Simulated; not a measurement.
# Pb2Tl4Zr2Se8, r2SCAN: a self-consistent calculation at fixed positions

Program: an electronic-structure code (development build), plane waves with its own PAW datasets. The cell is a slab in vacuum. It was generated, and needn't be a real material.

## Input

Lengths are in Å, energies in eV and positions fractional. Keys for the starting density, mixing and convergence are left out.

```yaml
crystal:
  lattice:
    - [6.976076, 0.0, 0.0]
    - [2.474349, -8.954304, 0.0]
    - [0.0, 0.0, 23.29205946]
  atoms:
    - { symbol: Pb, position: [0.860135, 0.538022, 0.63506877] }
    - { symbol: Pb, position: [0.365782, 0.685846, 0.5491239] }
    - { symbol: Tl, position: [0.931004, 0.042293, 0.63022398] }
    - { symbol: Tl, position: [0.762075, 0.294163, 0.48720018] }
    - { symbol: Tl, position: [0.335659, 0.179684, 0.55784766] }
    - { symbol: Tl, position: [0.300278, 0.42072, 0.39730204] }
    - { symbol: Zr, position: [0.813509, 0.778367, 0.47369981] }
    - { symbol: Zr, position: [0.26882, 0.913559, 0.39400868] }
    - { symbol: Se, position: [0.077971, 0.953138, 0.49844028] }
    - { symbol: Se, position: [0.563456, 0.623416, 0.44785106] }
    - { symbol: Se, position: [0.996343, 0.760106, 0.3685882] }
    - { symbol: Se, position: [0.551388, 0.07426, 0.4419688] }
    - { symbol: Se, position: [0.635169, 0.857716, 0.57749949] }
    - { symbol: Se, position: [0.032701, 0.527194, 0.50777499] }
    - { symbol: Se, position: [0.578681, 0.357888, 0.6074195] }
    - { symbol: Se, position: [0.038575, 0.182194, 0.36493123] }
kpoints:
  mp_grid: { grid: [3, 2, 1], shift: [0.5, 0.0, 0.0] }
magnetization:
  spin_polarized: false
scf:
  occupations: { method: gaussian, width: 0.0479 }
  lower_state_search: "off"
hamiltonian:
  pseudopotentials: { kind: paw }
  xc: r2scan
efield:
  axis: 3
  dipole_correction: true
  amplitude: 0.145
basis:
  ecutwfc: 500
```

## Result

- Free energy: -121901.2345 eV per cell, -7618.8272 eV per atom (its zero depends on the PAW datasets)
- Energy extrapolated to zero smearing: -121901.2345 eV per cell
- Valence electrons: 232
- k-points at the start of the run: 4
- Spin: not polarised

Electrons near each atom are the smooth valence density's integral over a sphere (radii in Å: Pb 1.40, Tl 1.40, Zr 1.40, Se 1.40). The spheres may overlap, only waves up to 11 Å⁻¹ are summed, and the values aren't ionic charges.

| Atom | Electrons |
|---|---|
| Pb 1 | 11.79 |
| Pb 2 | 11.92 |
| Tl 3 | 11.12 |
| Tl 4 | 11.20 |
| Tl 5 | 11.17 |
| Tl 6 | 11.14 |
| Zr 7 | 9.86 |
| Zr 8 | 9.70 |
| Se 9 | 15.05 |
| Se 10 | 15.12 |
| Se 11 | 15.00 |
| Se 12 | 14.96 |
| Se 13 | 15.02 |
| Se 14 | 15.05 |
| Se 15 | 14.91 |
| Se 16 | 14.90 |

Long-wave Fourier components of the smooth valence density, as its integral over the cell times exp(-iG·r), in electrons:

| h k l | d, Å | Re | Im |
|---|---|---|---|
| 0 0 1 | 23.292 | -196 | -6.11 |
| 0 0 2 | 11.646 | 110 | 8.71 |
| 0 1 0 | 8.954 | 6.19 | 11.9 |
| 0 1 1 | 8.358 | -0.49 | -22.0 |
| 0 1 -1 | 8.358 | -9.45 | -3.46 |
| 0 0 3 | 7.764 | -21.6 | -6.79 |
| 0 1 2 | 7.099 | -4.55 | 26.4 |
| 0 1 -2 | 7.099 | 8.44 | 2.53 |
| 1 0 0 | 6.724 | 10.5 | 10.6 |
| 1 0 1 | 6.460 | -24.6 | -22.6 |
| 1 0 -1 | 6.460 | 20.0 | 5.27 |
| 1 1 0 | 6.233 | 4.01 | 0.45 |
| 1 1 1 | 6.021 | 0.47 | -1.15 |
| 1 1 -1 | 6.021 | -3.63 | -0.74 |

This state isn't known to be the ground state.
